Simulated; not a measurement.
# W3O3Cl12, r2SCAN: a self-consistent calculation at fixed positions

Program: an electronic-structure code (development build), plane waves with its own PAW datasets. The cell is a slab in vacuum. It was generated, and needn't be a real material.

## Input

Lengths are in Å, energies in eV and positions fractional. Keys for the starting density, mixing and convergence are left out.

```yaml
crystal:
  lattice:
    - [4.04823, 0.0, 0.0]
    - [1.912337, -5.931837, 0.0]
    - [0.0, 0.0, 34.32098616]
  atoms:
    - { symbol: W, position: [0.728045, 0.997441, 0.32470486] }
    - { symbol: W, position: [0.146223, 0.010135, 0.50555635] }
    - { symbol: W, position: [0.571953, 0.042349, 0.67696769] }
    - { symbol: O, position: [0.247351, 0.990399, 0.32636116] }
    - { symbol: O, position: [0.694746, 0.012962, 0.50020351] }
    - { symbol: O, position: [0.122211, 0.038368, 0.67264951] }
    - { symbol: Cl, position: [0.682012, 0.216974, 0.3835758] }
    - { symbol: Cl, position: [0.077845, 0.214419, 0.55945924] }
    - { symbol: Cl, position: [0.54614, 0.219889, 0.73303139] }
    - { symbol: Cl, position: [0.668438, 0.341407, 0.28796268] }
    - { symbol: Cl, position: [0.106486, 0.341376, 0.46637546] }
    - { symbol: Cl, position: [0.50698, 0.355916, 0.64086939] }
    - { symbol: Cl, position: [0.91329, 0.809119, 0.26696861] }
    - { symbol: Cl, position: [0.324984, 0.842132, 0.44166691] }
    - { symbol: Cl, position: [0.784138, 0.82107, 0.61730579] }
    - { symbol: Cl, position: [0.943344, 0.700504, 0.35679965] }
    - { symbol: Cl, position: [0.326826, 0.706387, 0.53668489] }
    - { symbol: Cl, position: [0.809378, 0.730033, 0.71101293] }
kpoints:
  mp_grid: { grid: [5, 3, 1], shift: [0.5, 0.5, 0.0] }
magnetization:
  spin_polarized: false
scf:
  occupations: { method: fermi_dirac }
hamiltonian:
  pseudopotentials: { kind: paw }
  xc: r2scan
basis:
  ecutwfc: 500
```

## Result

- Free energy: -45914.0519 eV per cell, -2550.7807 eV per atom (its zero depends on the PAW datasets)
- Energy extrapolated to zero smearing: -45914.0279 eV per cell
- Valence electrons: 144
- k-points at the start of the run: 8
- Spin: not polarised

Electrons near each atom are the smooth valence density's integral over a sphere (radii in Å: W 1.40, O 0.95, Cl 1.28). The spheres may overlap, only waves up to 11 Å⁻¹ are summed, and the values aren't ionic charges.

| Atom | Electrons |
|---|---|
| W 1 | 12.55 |
| W 2 | 12.81 |
| W 3 | 12.76 |
| O 4 | 5.66 |
| O 5 | 5.69 |
| O 6 | 5.70 |
| Cl 7 | 6.17 |
| Cl 8 | 6.30 |
| Cl 9 | 6.30 |
| Cl 10 | 6.18 |
| Cl 11 | 6.18 |
| Cl 12 | 6.25 |
| Cl 13 | 6.22 |
| Cl 14 | 6.16 |
| Cl 15 | 6.17 |
| Cl 16 | 6.37 |
| Cl 17 | 6.38 |
| Cl 18 | 6.30 |

Long-wave Fourier components of the smooth valence density, as the integral over the cell of the density times exp(-iG·r), in electrons:

| h k l | d, Å | Re | Im |
|---|---|---|---|
| 0 0 1 | 34.321 | -88.3 | 0.60 |
| 0 0 2 | 17.160 | -8.06 | -1.25 |
| 0 0 3 | 11.440 | 35.0 | 1.74 |
| 0 0 4 | 8.580 | 11.1 | -1.97 |
| 0 0 5 | 6.864 | -48.5 | 2.13 |
| 0 1 0 | 5.932 | 47.5 | -4.05 |
| 0 1 1 | 5.845 | -23.2 | 3.06 |
| 0 1 -1 | 5.845 | -37.0 | 2.12 |
| 0 0 6 | 5.720 | 36.6 | -2.23 |
| 0 1 2 | 5.606 | -4.62 | 0.11 |
| 0 1 -2 | 5.606 | 0.90 | 0.19 |
| 0 1 3 | 5.266 | 8.62 | -1.76 |
| 0 1 -3 | 5.266 | 17.5 | -0.78 |
| 0 0 7 | 4.903 | -8.46 | 2.01 |

This state isn't known to be the ground state.
